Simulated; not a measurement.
# UMn2Si2, PBE: a self-consistent calculation at fixed positions

Program: an electronic-structure code (development build), plane waves with its own PAW datasets. The cell matches entry 1537720 of the Crystallography Open Database, at 1.013 times its volume per atom.

## Input

Lengths are in Å, energies in eV and positions fractional. Keys for the starting density, mixing and convergence are left out.

```yaml
crystal:
  lattice:
    - [-1.96686567, 1.96686567, 5.15894254]
    - [1.96686567, -1.96686567, 5.15894254]
    - [1.96686567, 1.96686567, -5.15894254]
  atoms:
    - { symbol: U, position: [0.0, 0.0, 0.0], spin: 2.0 }
    - { symbol: Mn, position: [0.75, 0.25, 0.5], spin: -4.5 }
    - { symbol: Mn, position: [0.25, 0.75, 0.5], spin: 4.5 }
    - { symbol: Si, position: [0.375, 0.375, 0.0], spin: 0.0 }
    - { symbol: Si, position: [0.625, 0.625, 0.0], spin: 0.0 }
kpoints:
  mp_grid: { grid: [5, 5, 6], shift: [0.5, 0.5, 0.5] }
magnetization:
  spin_polarized: true
scf:
  occupations: { method: fermi_dirac }
hamiltonian:
  pseudopotentials: { kind: paw }
  xc: pbe
basis:
  ecutwfc: 420
```

## Result

- Free energy: -23161.9320 eV per cell, -4632.3864 eV per atom (its zero depends on the PAW datasets)
- Energy extrapolated to zero smearing: -23161.8169 eV per cell
- Valence electrons: 52
- k-points at the start of the run: 45
- Spin: collinear
- Total spin moment of the cell: about -1.2 μB

Electrons near each atom are the smooth valence density's integral over a sphere (radii in Å: U 1.40, Mn 1.40, Si 1.40). The spheres may overlap, only waves up to 11 Å⁻¹ are summed, and the values aren't ionic charges. The spin moments are the program's own, from other spheres that don't overlap.

| Atom | Electrons | Spin moment, μB |
|---|---|---|
| U 1 | 10.84 | 1.95 |
| Mn 2 | 14.89 | -1.73 |
| Mn 3 | 14.89 | -1.72 |
| Si 4 | 3.85 | 0.04 |
| Si 5 | 3.85 | 0.04 |

Long-wave Fourier components of the smooth valence density, as the integral over the cell of the density times exp(-iG·r), in electrons:

| h k l | d, Å | Re | Im |
|---|---|---|---|
| 1 1 -1 | 5.159 | -16.3 | 0.00 |
| 0 1 0 | 3.676 | 4.83 | 0.00 |
| 0 1 -1 | 3.676 | 4.83 | 0.00 |
| 1 0 0 | 3.676 | 4.83 | 0.00 |
| 1 0 -1 | 3.676 | 4.83 | 0.00 |
| 0 0 1 | 2.782 | -13.4 | 0.00 |
| 1 -1 0 | 2.782 | -13.4 | 0.00 |
| 2 1 -2 | 2.589 | 5.03 | 0.00 |
| 1 2 -2 | 2.589 | 5.03 | 0.00 |
| 1 2 -1 | 2.589 | 5.03 | 0.00 |
| 2 1 -1 | 2.589 | 5.03 | 0.00 |
| 2 2 -2 | 2.579 | 21.3 | 0.00 |
| 2 0 -1 | 2.448 | 21.5 | 0.00 |
| 0 2 -1 | 2.448 | 21.5 | 0.00 |

This state isn't known to be the ground state. An open f shell has many self-consistent states, and a run often ends in a higher one.
